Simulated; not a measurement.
# Zn6As4, r2SCAN: a self-consistent calculation at fixed positions

Program: an electronic-structure code (development build), plane waves with its own PAW datasets. The cell is a slab in vacuum. It was generated, and needn't be a real material.

## Input

Lengths are in Å, energies in eV and positions fractional. Keys for the starting density, mixing and convergence are left out.

```yaml
crystal:
  lattice:
    - [5.873734, 0.0, 0.0]
    - [0.014452, -5.853508, 0.0]
    - [0.0, 0.0, 13.194401]
  atoms:
    - { symbol: Zn, position: [0.488283, 0.003831, 0.170259] }
    - { symbol: Zn, position: [0.499322, 0.003816, 0.393006] }
    - { symbol: Zn, position: [0.992753, 0.502934, 0.170129] }
    - { symbol: Zn, position: [0.003967, 0.006444, 0.166476] }
    - { symbol: Zn, position: [0.988999, 0.500708, 0.391377] }
    - { symbol: Zn, position: [0.494695, 0.502864, 0.393176] }
    - { symbol: As, position: [0.247511, 0.251105, 0.06142] }
    - { symbol: As, position: [0.749303, 0.250852, 0.280618] }
    - { symbol: As, position: [0.744332, 0.739278, 0.056698] }
    - { symbol: As, position: [0.242155, 0.755072, 0.284367] }
kpoints:
  mp_grid: { grid: [3, 3, 1], shift: [0.0, 0.0, 0.0] }
magnetization:
  spin_polarized: false
scf:
  occupations: { method: cold, width: 0.0109 }
  lower_state_search: "off"
hamiltonian:
  pseudopotentials: { kind: paw }
  xc: r2scan
basis:
  ecutwfc: 500
```

## Result

- Free energy: -39407.8347 eV per cell, -3940.7835 eV per atom (its zero depends on the PAW datasets)
- Energy extrapolated to zero smearing: -39407.8351 eV per cell
- Valence electrons: 132
- k-points at the start of the run: 5
- Spin: not polarised

Electrons near each atom are the smooth valence density's integral over a sphere (radii in Å: Zn 1.40, As 1.40). The spheres may overlap, only waves up to 11 Å⁻¹ are summed, and the values aren't ionic charges.

| Atom | Electrons |
|---|---|
| Zn 1 | 11.27 |
| Zn 2 | 11.03 |
| Zn 3 | 11.31 |
| Zn 4 | 11.33 |
| Zn 5 | 11.05 |
| Zn 6 | 11.05 |
| As 7 | 13.91 |
| As 8 | 14.24 |
| As 9 | 13.82 |
| As 10 | 14.24 |

Long-wave Fourier components of the smooth valence density, as its integral over the cell times exp(-iG·r), in electrons:

| h k l | d, Å | Re | Im |
|---|---|---|---|
| 0 0 1 | 13.194 | 11.2 | -91.9 |
| 0 0 2 | 6.597 | -15.0 | -3.46 |
| 1 0 0 | 5.874 | 0.37 | -0.22 |
| 0 1 0 | 5.854 | -0.60 | -0.54 |
| 1 0 1 | 5.366 | 12.6 | -3.22 |
| 1 0 -1 | 5.366 | 13.7 | 2.98 |
| 0 1 1 | 5.351 | 11.5 | -2.87 |
| 0 1 -1 | 5.351 | 13.2 | 1.99 |
| 0 0 3 | 4.398 | 8.17 | -27.3 |
| 1 0 2 | 4.387 | -8.75 | -17.2 |
| 1 0 -2 | 4.387 | -7.18 | 18.4 |
| 0 1 2 | 4.378 | -9.30 | -16.5 |
| 0 1 -2 | 4.378 | -6.37 | 18.4 |
| 1 1 0 | 4.151 | -19.2 | -2.81 |

This state isn't known to be the ground state.
